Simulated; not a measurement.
# TaNi3, PBE: a self-consistent calculation at fixed positions

Program: an electronic-structure code (development build), plane waves with its own PAW datasets. The cell is a known structure type with other elements put in, at an estimated volume. It was generated, and needn't be a real material.

## Input

Lengths are in Å, energies in eV and positions fractional. Keys for the starting density, mixing and convergence are left out.

```yaml
crystal:
  lattice:
    - [0.0, 3.39407572, 0.0]
    - [3.39407572, 0.0, 0.0]
    - [1.69703735, 1.69703735, -3.89120553]
  atoms:
    - { symbol: Ta, position: [0.0, 0.0, 0.0] }
    - { symbol: Ni, position: [0.75, 0.25, 0.5], spin: 2, spin_axis: [1.0, 0.0, 0.0] }
    - { symbol: Ni, position: [0.25, 0.75, 0.5], spin: 2, spin_axis: [1.0, 0.0, 0.0] }
    - { symbol: Ni, position: [0.5, 0.5, 0.0], spin: 2, spin_axis: [1.0, 0.0, 0.0] }
kpoints:
  mp_grid: { grid: [6, 6, 5], shift: [0.5, 0.5, 0.0] }
magnetization:
  noncollinear: true
  spin_orbit: false
  spin_spiral: { q: [0.353, -0.043, -0.244] }
scf:
  occupations: { method: gaussian, width: 0.0588 }
hamiltonian:
  pseudopotentials: { kind: paw }
  xc: pbe
basis:
  ecutwfc: 420
```

## Result

- Free energy: -27452.2496 eV per cell, -6863.0624 eV per atom (its zero depends on the PAW datasets)
- Energy extrapolated to zero smearing: -27452.2479 eV per cell
- Valence electrons: 67
- k-points at the start of the run: 90
- Spin: spinor wavefunctions, with every site's spin moment under 0.01 μB

Electrons near each atom are the smooth valence density's integral over a sphere (radii in Å: Ta 1.40, Ni 1.38). The spheres may overlap, only waves up to 11 Å⁻¹ are summed, and the values aren't ionic charges.

| Atom | Electrons |
|---|---|
| Ta 1 | 11.77 |
| Ni 2 | 18.30 |
| Ni 3 | 18.30 |
| Ni 4 | 18.53 |

Long-wave Fourier components of the smooth valence density, as its integral over the cell times exp(-iG·r), in electrons:

| h k l | d, Å | Re | Im |
|---|---|---|---|
| 0 0 1 | 3.891 | -6.69 | 0.00 |
| 0 1 0 | 3.111 | -7.02 | 0.00 |
| 0 1 1 | 3.111 | -7.02 | 0.00 |
| 1 0 0 | 3.111 | -7.02 | 0.00 |
| 1 0 1 | 3.111 | -7.02 | 0.00 |
| 1 1 1 | 2.400 | -7.19 | 0.00 |
| 1 -1 0 | 2.400 | -7.19 | 0.00 |
| 0 1 2 | 2.061 | -7.06 | 0.00 |
| 0 1 -1 | 2.061 | -7.06 | 0.00 |
| 1 0 2 | 2.061 | -7.06 | 0.00 |
| 1 0 -1 | 2.061 | -7.06 | 0.00 |
| 1 1 0 | 2.043 | 35.4 | 0.00 |
| 1 -1 1 | 2.043 | 35.4 | 0.00 |
| 1 -1 -1 | 2.043 | 35.4 | 0.00 |

This state isn't known to be the ground state.
